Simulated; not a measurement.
# N2C4H6, a composed functional: a self-consistent calculation at fixed positions

Program: an electronic-structure code (development build), plane waves with its own PAW datasets. The cell is a slab in vacuum. It was generated, and needn't be a real material.

## Input

Lengths are in Å, energies in eV and positions fractional. Keys for the starting density, mixing and convergence are left out.

```yaml
crystal:
  lattice:
    - [3.998426, 0.0, 0.0]
    - [0.46866, 3.817993, 0.0]
    - [0.0, 0.0, 15.453683]
  atoms:
    - { symbol: "N", position: [0.458725, 0.480948, 0.446465] }
    - { symbol: "N", position: [0.567145, 0.400706, 0.197153] }
    - { symbol: C, position: [0.088986, 0.866405, 0.33601] }
    - { symbol: C, position: [0.927876, 0.060331, 0.088921] }
    - { symbol: C, position: [0.296815, 0.652762, 0.397769] }
    - { symbol: C, position: [0.731952, 0.249882, 0.150335] }
    - { symbol: H, position: [0.905132, 0.048265, 0.35648] }
    - { symbol: H, position: [0.105254, 0.888054, 0.109908] }
    - { symbol: H, position: [0.25127, 0.014043, 0.29735] }
    - { symbol: H, position: [0.772496, 0.929086, 0.050542] }
    - { symbol: H, position: [0.950062, 0.712181, 0.298188] }
    - { symbol: H, position: [0.064027, 0.233412, 0.051579] }
kpoints:
  mp_grid: { grid: [5, 5, 1], shift: [0.0, 0.0, 0.0] }
magnetization:
  spin_polarized: false
scf:
  occupations: { method: methfessel_paxton, width: 0.0249 }
  lower_state_search: "off"
hamiltonian:
  pseudopotentials: { kind: paw }
  xc:
    exchange: { pbe: { weight: 1.0, kappa: 0.643, mu: 0.2092 } }
    correlation: { pbe: { weight: 1.0, beta: 0.0386 } }
basis:
  ecutwfc: 420
```

## Result

- Free energy: -1866.7292 eV per cell, -155.5608 eV per atom (its zero depends on the PAW datasets)
- Energy extrapolated to zero smearing: -1866.7292 eV per cell
- Valence electrons: 32
- k-points at the start of the run: 13
- Spin: not polarised

Electrons near each atom are the smooth valence density's integral over a sphere (radii in Å: N 1.02, C 1.06, H 0.66). The spheres may overlap, only waves up to 11 Å⁻¹ are summed, and the values aren't ionic charges.

| Atom | Electrons |
|---|---|
| N 1 | 5.27 |
| N 2 | 5.43 |
| C 3 | 4.85 |
| C 4 | 5.04 |
| C 5 | 4.94 |
| C 6 | 5.29 |
| H 7 | 0.98 |
| H 8 | 1.04 |
| H 9 | 0.86 |
| H 10 | 0.94 |
| H 11 | 0.93 |
| H 12 | 0.88 |

Long-wave Fourier components of the smooth valence density, as its integral over the cell times exp(-iG·r), in electrons:

| h k l | d, Å | Re | Im |
|---|---|---|---|
| 0 0 1 | 15.454 | -1.38 | -21.1 |
| 0 0 2 | 7.727 | -0.35 | -0.08 |
| 0 0 3 | 5.151 | -2.54 | -10.1 |
| 1 0 0 | 3.969 | -0.79 | 0.36 |
| 0 0 4 | 3.863 | -6.42 | 2.67 |
| 1 0 1 | 3.844 | 5.35 | 7.15 |
| 1 0 -1 | 3.844 | 3.68 | 6.87 |
| 0 1 0 | 3.818 | -1.50 | -1.74 |
| 0 1 1 | 3.707 | 4.43 | -5.15 |
| 0 1 -1 | 3.707 | 6.95 | -6.17 |
| 1 0 2 | 3.530 | 8.21 | -2.36 |
| 1 0 -2 | 3.530 | -8.67 | -0.77 |
| 0 1 2 | 3.423 | -8.57 | -1.93 |
| 0 1 -2 | 3.423 | 7.50 | 3.02 |

This state isn't known to be the ground state.
